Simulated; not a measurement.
# Au8Rb8Se8Zn, r2SCAN: a self-consistent calculation at fixed positions

Program: an electronic-structure code (development build), plane waves with its own PAW datasets. The cell is a crystal's, with a point defect. It was generated, and needn't be a real material.

## Input

Lengths are in Å, energies in eV and positions fractional. Keys for the starting density, mixing and convergence are left out.

```yaml
crystal:
  lattice:
    - [10.321193, 4.306355, -0.11588]
    - [6.867872, -8.581152, -0.302288]
    - [0.132764, -0.136609, -6.674003]
  atoms:
    - { symbol: Au, position: [0.996871, 0.991343, 0.001074] }
    - { symbol: Au, position: [0.998649, 0.491934, 0.011159] }
    - { symbol: Au, position: [0.499779, 0.255343, 0.007235] }
    - { symbol: Au, position: [0.503458, 0.746544, 0.991445] }
    - { symbol: Au, position: [0.000975, 0.006991, 0.507288] }
    - { symbol: Au, position: [0.994714, 0.503326, 0.515885] }
    - { symbol: Au, position: [0.493101, 0.248961, 0.507282] }
    - { symbol: Au, position: [0.484148, 0.756164, 0.4949] }
    - { symbol: Rb, position: [0.189327, 0.22316, 0.737698] }
    - { symbol: Rb, position: [0.176463, 0.730064, 0.748153] }
    - { symbol: Rb, position: [0.67551, 0.482025, 0.752587] }
    - { symbol: Rb, position: [0.693466, 0.957648, 0.754353] }
    - { symbol: Rb, position: [0.315904, 0.029217, 0.251961] }
    - { symbol: Rb, position: [0.314076, 0.53015, 0.256366] }
    - { symbol: Rb, position: [0.815056, 0.286598, 0.248752] }
    - { symbol: Rb, position: [0.819211, 0.775235, 0.245566] }
    - { symbol: Se, position: [0.395875, 0.40687, 0.76013] }
    - { symbol: Se, position: [0.403334, 0.910573, 0.752806] }
    - { symbol: Se, position: [0.904045, 0.160986, 0.728087] }
    - { symbol: Se, position: [0.893242, 0.656198, 0.747826] }
    - { symbol: Se, position: [0.098765, 0.344423, 0.243061] }
    - { symbol: Se, position: [0.10418, 0.849815, 0.2493] }
    - { symbol: Se, position: [0.600892, 0.092462, 0.250523] }
    - { symbol: Se, position: [0.604681, 0.594692, 0.252085] }
    - { symbol: Zn, position: [0.206196, 0.981891, 0.891668] }
kpoints:
  mp_grid: { grid: [2, 2, 3], shift: [0.5, 0.0, 0.5] }
magnetization:
  spin_polarized: false
scf:
  occupations: { method: fermi_dirac }
  lower_state_search: "off"
hamiltonian:
  pseudopotentials: { kind: paw }
  xc: r2scan
basis:
  ecutwfc: 500
```

## Result

- Free energy: -178699.1725 eV per cell, -7147.9669 eV per atom (its zero depends on the PAW datasets)
- Energy extrapolated to zero smearing: -178699.1655 eV per cell
- Valence electrons: 364
- k-points at the start of the run: 6
- Spin: not polarised

Electrons near each atom are the smooth valence density's integral over a sphere (radii in Å: Au 1.40, Rb 1.40, Se 1.40, Zn 1.40). The spheres may overlap, only waves up to 11 Å⁻¹ are summed, and the values aren't ionic charges.

| Atom | Electrons |
|---|---|
| Au 1 | 18.02 |
| Au 2 | 18.00 |
| Au 3 | 17.97 |
| Au 4 | 17.94 |
| Au 5 | 17.93 |
| Au 6 | 17.86 |
| Au 7 | 17.83 |
| Au 8 | 17.86 |
| Rb 9 | 7.50 |
| Rb 10 | 7.47 |
| Rb 11 | 7.46 |
| Rb 12 | 7.46 |
| Rb 13 | 7.49 |
| Rb 14 | 7.46 |
| Rb 15 | 7.46 |
| Rb 16 | 7.46 |
| Se 17 | 15.20 |
| Se 18 | 15.31 |
| Se 19 | 15.19 |
| Se 20 | 15.19 |
| Se 21 | 15.26 |
| Se 22 | 15.24 |
| Se 23 | 15.14 |
| Se 24 | 15.13 |
| Zn 25 | 11.51 |

Long-wave Fourier components of the smooth valence density, as the integral over the cell of the density times exp(-iG·r), in electrons:

| h k l | d, Å | Re | Im |
|---|---|---|---|
| 1 0 0 | 10.749 | 3.69 | -12.0 |
| 0 1 0 | 10.553 | 11.2 | 1.63 |
| 1 1 0 | 8.847 | 2.61 | -13.7 |
| 1 -1 0 | 6.668 | 3.95 | -12.1 |
| 0 0 1 | 6.666 | 7.56 | 8.22 |
| 0 1 1 | 5.774 | 3.38 | 9.09 |
| 1 0 1 | 5.679 | 6.56 | -4.11 |
| 1 0 -1 | 5.651 | -6.09 | -8.66 |
| 0 1 -1 | 5.508 | 6.90 | -4.04 |
| 1 1 1 | 5.452 | 7.60 | -3.80 |
| 2 1 0 | 5.433 | -6.90 | -10.4 |
| 2 0 0 | 5.374 | 117 | -0.15 |
| 1 2 0 | 5.356 | 124 | -6.48 |
| 0 2 0 | 5.277 | 10.9 | 6.54 |

This state isn't known to be the ground state.
